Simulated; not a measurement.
# Sc2Zn4, r2SCAN: a self-consistent calculation at fixed positions

Program: an electronic-structure code (development build), plane waves with its own PAW datasets. The cell is a known structure type with other elements put in, at an estimated volume. It was generated, and needn't be a real material.

## Input

Lengths are in Å, energies in eV and positions fractional. Keys for the starting density, mixing and convergence are left out.

```yaml
crystal:
  lattice:
    - [-2.156446, 3.422278, 3.611598]
    - [4.312891, 0.0, 0.0]
    - [2.156446, 3.422278, -3.611598]
  atoms:
    - { symbol: Sc, position: [0.3, 0.05, 0.2] }
    - { symbol: Sc, position: [0.7, 0.95, 0.8] }
    - { symbol: Zn, position: [0.89, 0.335, 0.22] }
    - { symbol: Zn, position: [0.28, 0.335, 0.61] }
    - { symbol: Zn, position: [0.11, 0.665, 0.78] }
    - { symbol: Zn, position: [0.72, 0.665, 0.39] }
kpoints:
  mp_grid: { grid: [4, 5, 4], shift: [0.0, 0.0, 0.0] }
magnetization:
  spin_polarized: false
scf:
  occupations: { method: fermi_dirac }
  lower_state_search: "off"
hamiltonian:
  pseudopotentials: { kind: paw }
  xc: r2scan
basis:
  ecutwfc: 500
```

## Result

- Free energy: -17586.2536 eV per cell, -2931.0423 eV per atom (its zero depends on the PAW datasets)
- Energy extrapolated to zero smearing: -17586.1962 eV per cell
- Valence electrons: 70
- k-points at the start of the run: 27
- Spin: not polarised

Electrons near each atom are the smooth valence density's integral over a sphere (radii in Å: Sc 1.40, Zn 1.40). The spheres may overlap, only waves up to 11 Å⁻¹ are summed, and the values aren't ionic charges.

| Atom | Electrons |
|---|---|
| Sc 1 | 9.36 |
| Sc 2 | 9.36 |
| Zn 3 | 11.53 |
| Zn 4 | 11.53 |
| Zn 5 | 11.53 |
| Zn 6 | 11.53 |

Long-wave Fourier components of the smooth valence density, as the integral over the cell of the density times exp(-iG·r), in electrons:

| h k l | d, Å | Re | Im |
|---|---|---|---|
| 0 0 1 | 4.968 | -6.80 | 0.00 |
| 1 0 0 | 4.968 | 6.80 | 0.00 |
| 0 1 0 | 3.703 | -5.19 | 0.00 |
| 1 -1 -1 | 3.703 | -5.19 | 0.00 |
| 1 0 -1 | 3.612 | -6.18 | 0.00 |
| 1 0 1 | 3.422 | 14.2 | 0.00 |
| 0 1 -1 | 2.567 | 15.4 | 0.00 |
| 1 1 0 | 2.567 | -15.4 | 0.00 |
| 1 -1 -2 | 2.567 | 15.4 | 0.00 |
| 2 -1 -1 | 2.567 | -15.4 | 0.00 |
| 0 1 2 | 2.513 | -21.9 | 0.00 |
| 1 1 1 | 2.513 | -21.9 | 0.00 |
| 1 -1 1 | 2.513 | -21.9 | 0.00 |
| 2 -1 0 | 2.513 | -21.9 | 0.00 |

This state isn't known to be the ground state.
